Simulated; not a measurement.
# O6Cs2CoK, r2SCAN: a self-consistent calculation at fixed positions

Program: an electronic-structure code (development build), plane waves with its own PAW datasets. The cell is a known structure type with other elements put in, at an estimated volume. It was generated, and needn't be a real material.

## Input

Lengths are in Å, energies in eV and positions fractional. Keys for the starting density, mixing and convergence are left out.

```yaml
crystal:
  lattice:
    - [0.0, 5.96105648, 0.0]
    - [5.96105648, 0.0, 0.0]
    - [2.98052824, 2.98052824, -4.36959285]
  atoms:
    - { symbol: O, position: [0.218, 0.218, 0.564] }
    - { symbol: O, position: [0.782, 0.782, 0.436] }
    - { symbol: O, position: [0.21, 0.21, 0.0] }
    - { symbol: O, position: [0.21, 0.79, 0.0] }
    - { symbol: O, position: [0.79, 0.79, 0.0] }
    - { symbol: O, position: [0.79, 0.21, 0.0] }
    - { symbol: Cs, position: [0.25, 0.75, 0.5] }
    - { symbol: Cs, position: [0.75, 0.25, 0.5] }
    - { symbol: Co, position: [0.0, 0.0, 0.0] }
    - { symbol: K, position: [0.5, 0.5, 0.0] }
kpoints:
  mp_grid: { grid: [4, 4, 4], shift: [0.0, 0.0, 0.0] }
magnetization:
  spin_polarized: false
scf:
  occupations: { method: fermi_dirac, width: 0.0469 }
  lower_state_search: "off"
hamiltonian:
  pseudopotentials: { kind: paw }
  xc: r2scan
basis:
  ecutwfc: 500
```

## Result

- Free energy: -21447.1084 eV per cell, -2144.7108 eV per atom (its zero depends on the PAW datasets)
- Energy extrapolated to zero smearing: -21447.0107 eV per cell
- Valence electrons: 80
- k-points at the start of the run: 13
- Spin: not polarised

Electrons near each atom are the smooth valence density's integral over a sphere (radii in Å: O 0.95, Cs 1.40, Co 1.39, K 1.40). The spheres may overlap, only waves up to 11 Å⁻¹ are summed, and the values aren't ionic charges.

| Atom | Electrons |
|---|---|
| O 1 | 5.47 |
| O 2 | 5.47 |
| O 3 | 5.52 |
| O 4 | 5.52 |
| O 5 | 5.52 |
| O 6 | 5.52 |
| Cs 7 | 6.71 |
| Cs 8 | 6.71 |
| Co 9 | 18.92 |
| K 10 | 8.04 |

Long-wave Fourier components of the smooth valence density, as its integral over the cell times exp(-iG·r), in electrons:

| h k l | d, Å | Re | Im |
|---|---|---|---|
| 0 1 0 | 4.925 | 15.2 | 0.00 |
| 0 1 1 | 4.925 | 15.2 | 0.00 |
| 1 0 0 | 4.925 | 15.2 | 0.00 |
| 1 0 1 | 4.925 | 15.2 | 0.00 |
| 0 0 1 | 4.370 | 21.8 | 0.00 |
| 1 1 1 | 4.215 | 22.3 | 0.00 |
| 1 -1 0 | 4.215 | 22.3 | 0.00 |
| 1 1 0 | 3.034 | 16.4 | 0.00 |
| 1 1 2 | 3.034 | 16.4 | 0.00 |
| 1 -1 1 | 3.034 | 16.4 | 0.00 |
| 1 -1 -1 | 3.034 | 16.4 | 0.00 |
| 0 2 1 | 2.981 | 16.5 | 0.00 |
| 2 0 1 | 2.981 | 16.5 | 0.00 |
| 0 1 2 | 2.617 | 6.43 | 0.00 |

This state isn't known to be the ground state.
